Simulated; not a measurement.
# Er2B4, PBE: a self-consistent calculation at fixed positions

Program: an electronic-structure code (development build), plane waves with its own PAW datasets. The cell matches entry 1510665 of the Crystallography Open Database, at 0.991 times its volume per atom.

## Input

Lengths are in Å, energies in eV and positions fractional. Keys for the starting density, mixing and convergence are left out.

```yaml
crystal:
  lattice:
    - [3.26985113, 0.0, 3.77827311]
    - [-1.63492557, 2.83177083, 0.0]
    - [3.26985113, 0.0, -3.77827311]
  atoms:
    - { symbol: Er, position: [0.0, 0.0, 0.0] }
    - { symbol: Er, position: [0.5, 0.0, 0.5] }
    - { symbol: B, position: [0.41665, 0.6667, 0.91665] }
    - { symbol: B, position: [0.91665, 0.6667, 0.41665] }
    - { symbol: B, position: [0.0833, 0.3333, 0.5833] }
    - { symbol: B, position: [0.5833, 0.3333, 0.0833] }
kpoints:
  mp_grid: { grid: [4, 6, 4], shift: [0.0, 0.5, 0.0] }
magnetization:
  spin_polarized: true
scf:
  occupations: { method: methfessel_paxton, width: 0.1821 }
hamiltonian:
  pseudopotentials: { kind: paw }
  xc: pbe
basis:
  ecutwfc: 420
```

## Result

- Free energy: -24800.9966 eV per cell, -4133.4994 eV per atom (its zero depends on the PAW datasets)
- Energy extrapolated to zero smearing: -24801.0029 eV per cell
- Valence electrons: 56
- k-points at the start of the run: 48 (the crystal's symmetry wasn't imposed)
- Spin: collinear
- Total spin moment of the cell: about 5.5 μB

Electrons near each atom are the smooth valence density's integral over a sphere (radii in Å: Er 1.40, B 1.15). The spheres may overlap, only waves up to 11 Å⁻¹ are summed, and the values aren't ionic charges. The spin moments are the program's own, from other spheres that don't overlap.

| Atom | Electrons | Spin moment, μB |
|---|---|---|
| Er 1 | 20.17 | 2.75 |
| Er 2 | 20.17 | 2.76 |
| B 3 | 3.00 | -0.01 |
| B 4 | 3.00 | 0.01 |
| B 5 | 3.00 | 0.01 |
| B 6 | 3.00 | -0.01 |

Long-wave Fourier components of the smooth valence density, as its integral over the cell times exp(-iG·r), in electrons:

| h k l | d, Å | Re | Im |
|---|---|---|---|
| 1 0 -1 | 3.778 | 25.5 | 0.00 |
| 1 -1 1 | 2.832 | 25.1 | 0.00 |
| 1 0 1 | 2.832 | 25.1 | 0.00 |
| 0 1 0 | 2.832 | 25.1 | 0.00 |
| 0 1 -2 | 2.266 | 24.6 | 0.00 |
| 2 -1 0 | 2.266 | 24.6 | 0.00 |
| 0 0 2 | 2.266 | 24.6 | 0.00 |
| 2 0 0 | 2.266 | 24.6 | 0.00 |
| 1 1 -1 | 2.266 | 24.6 | 0.00 |
| 1 -1 -1 | 2.266 | 24.6 | 0.00 |
| 2 0 -2 | 1.889 | 20.2 | 0.00 |
| 2 -1 2 | 1.635 | 15.7 | 0.00 |
| 1 -2 1 | 1.635 | 15.7 | 0.00 |
| 1 1 1 | 1.635 | 15.7 | 0.00 |

This state isn't known to be the ground state. An open f shell has many self-consistent states, and a run often ends in a higher one.
